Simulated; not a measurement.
# V7Ga3, a composed functional: a self-consistent calculation at fixed positions

Program: an electronic-structure code (development build), plane waves with its own PAW datasets. The cell is a known structure type with other elements put in, at an estimated volume. It was generated, and needn't be a real material.

## Input

Lengths are in Å, energies in eV and positions fractional. Keys for the starting density, mixing and convergence are left out.

```yaml
crystal:
  lattice:
    - [0.0, 3.166339, 0.0]
    - [5.123193, -1.58317, 0.0]
    - [0.064211, 0.0, -8.361001]
  atoms:
    - { symbol: V, position: [0.63, 0.26, 0.9] }
    - { symbol: V, position: [0.37, 0.74, 0.1] }
    - { symbol: Ga, position: [0.0, 0.0, 0.0] }
    - { symbol: V, position: [0.5, 0.0, 0.5] }
    - { symbol: Ga, position: [0.29, 0.58, 0.86] }
    - { symbol: Ga, position: [0.71, 0.42, 0.14] }
    - { symbol: V, position: [0.8, 0.6, 0.39] }
    - { symbol: V, position: [0.2, 0.4, 0.61] }
    - { symbol: V, position: [0.92, 0.84, 0.76] }
    - { symbol: V, position: [0.08, 0.16, 0.24] }
kpoints:
  mp_grid: { grid: [4, 2, 1], shift: [0, 0, 0] }
magnetization:
  spin_polarized: false
scf:
  occupations: { method: fermi_dirac }
hamiltonian:
  pseudopotentials: { kind: paw }
  xc:
    exchange: pbe
    correlation: pbe
    exx: { coeff: 0.378, omega: 0.12 }
basis:
  ecutwfc: 420
```

## Result

The hybrid ran on the mesh above. Its free energy and density were then corrected to a 6×4×2 mesh, by adding the change that a PBE run showed between the two meshes.

- Free energy: -31713.0090 eV per cell, -3171.3009 eV per atom (its zero depends on the PAW datasets)
- Valence electrons: 130
- k-points at the start of the run: 6
- Spin: not polarised

Electrons near each atom are the smooth valence density's integral over a sphere (radii in Å: V 1.40, Ga 1.40). The spheres may overlap, only waves up to 11 Å⁻¹ are summed, and the values aren't ionic charges.

| Atom | Electrons |
|---|---|
| V 1 | 12.91 |
| V 2 | 12.91 |
| Ga 3 | 13.70 |
| V 4 | 11.94 |
| Ga 5 | 13.46 |
| Ga 6 | 13.46 |
| V 7 | 12.12 |
| V 8 | 12.12 |
| V 9 | 12.57 |
| V 10 | 12.57 |

Long-wave Fourier components of the smooth valence density, as its integral over the cell times exp(-iG·r), in electrons:

| h k l | d, Å | Re | Im |
|---|---|---|---|
| 0 0 1 | 8.361 | 18.3 | 0.00 |
| 0 1 0 | 5.123 | -4.93 | 0.00 |
| 0 1 1 | 4.383 | -4.52 | 0.00 |
| 0 1 -1 | 4.353 | 6.53 | 0.00 |
| 0 0 2 | 4.181 | 6.66 | 0.00 |
| 0 1 2 | 3.251 | 4.81 | 0.00 |
| 0 1 -2 | 3.227 | 13.1 | 0.00 |
| 1 0 0 | 3.025 | 4.59 | 0.00 |
| 1 -1 0 | 3.025 | 4.57 | 0.00 |
| 1 -1 -1 | 2.847 | 10.5 | 0.00 |
| 1 0 1 | 2.847 | 10.5 | 0.00 |
| 1 0 -1 | 2.843 | -6.07 | 0.00 |
| 1 -1 1 | 2.843 | -6.08 | 0.00 |
| 0 0 3 | 2.787 | -14.8 | 0.00 |

This state isn't known to be the ground state.
